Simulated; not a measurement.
# Al2Ba2Mg, HSE06: a self-consistent calculation at fixed positions

Program: an electronic-structure code (development build), plane waves with its own PAW datasets. The cell is a known structure type with other elements put in, at an estimated volume. It was generated, and needn't be a real material.

## Input

Lengths are in Å, energies in eV and positions fractional. Keys for the starting density, mixing and convergence are left out.

```yaml
crystal:
  lattice:
    - [4.335265, 0.0, 0.0]
    - [-2.167632, 3.754452, 0.0]
    - [0.0, 0.0, 7.467644]
  atoms:
    - { symbol: Al, position: [0.33333, 0.66667, 0.3773] }
    - { symbol: Al, position: [0.66667, 0.33333, 0.6227] }
    - { symbol: Ba, position: [0.33333, 0.66667, 0.7346] }
    - { symbol: Ba, position: [0.66667, 0.33333, 0.2654] }
    - { symbol: Mg, position: [0.0, 0.0, 0.0] }
kpoints:
  mp_grid: { grid: [3, 3, 2], shift: [0, 0, 0] }
magnetization:
  spin_polarized: false
scf:
  occupations: { method: fermi_dirac }
hamiltonian:
  pseudopotentials: { kind: paw }
  xc: hse06
basis:
  ecutwfc: 420
```

## Result

The hybrid ran on the mesh above. Its free energy and density were then corrected to a 5×5×3 mesh, by adding the change that a PBE run showed between the two meshes.

- Free energy: -14900.2093 eV per cell, -2980.0419 eV per atom (its zero depends on the PAW datasets)
- Valence electrons: 36
- k-points at the start of the run: 6
- Spin: not polarised

Electrons near each atom are the smooth valence density's integral over a sphere (radii in Å: Al 1.40, Ba 1.40, Mg 1.40). The spheres may overlap, only waves up to 11 Å⁻¹ are summed, and the values aren't ionic charges.

| Atom | Electrons |
|---|---|
| Al 1 | 2.40 |
| Al 2 | 2.40 |
| Ba 3 | 7.79 |
| Ba 4 | 7.79 |
| Mg 5 | 8.92 |

Long-wave Fourier components of the smooth valence density, as its integral over the cell times exp(-iG·r), in electrons:

| h k l | d, Å | Re | Im |
|---|---|---|---|
| 0 0 1 | 7.468 | 4.19 | 0.00 |
| 1 -1 0 | 3.755 | 1.77 | 0.00 |
| 0 1 0 | 3.755 | 1.77 | 0.00 |
| 1 0 0 | 3.755 | 1.77 | 0.00 |
| 0 0 2 | 3.734 | -1.45 | 0.00 |
| 0 1 1 | 3.354 | 2.19 | 0.00 |
| 0 1 -1 | 3.354 | 14.4 | 0.00 |
| 1 -1 1 | 3.354 | 2.19 | 0.00 |
| 1 -1 -1 | 3.354 | 14.4 | 0.00 |
| 1 0 1 | 3.354 | 14.4 | 0.00 |
| 1 0 -1 | 3.354 | 2.19 | 0.00 |
| 0 1 2 | 2.647 | 9.76 | 0.00 |
| 0 1 -2 | 2.647 | 8.76 | 0.00 |
| 1 0 2 | 2.647 | 8.76 | 0.00 |

This state isn't known to be the ground state.
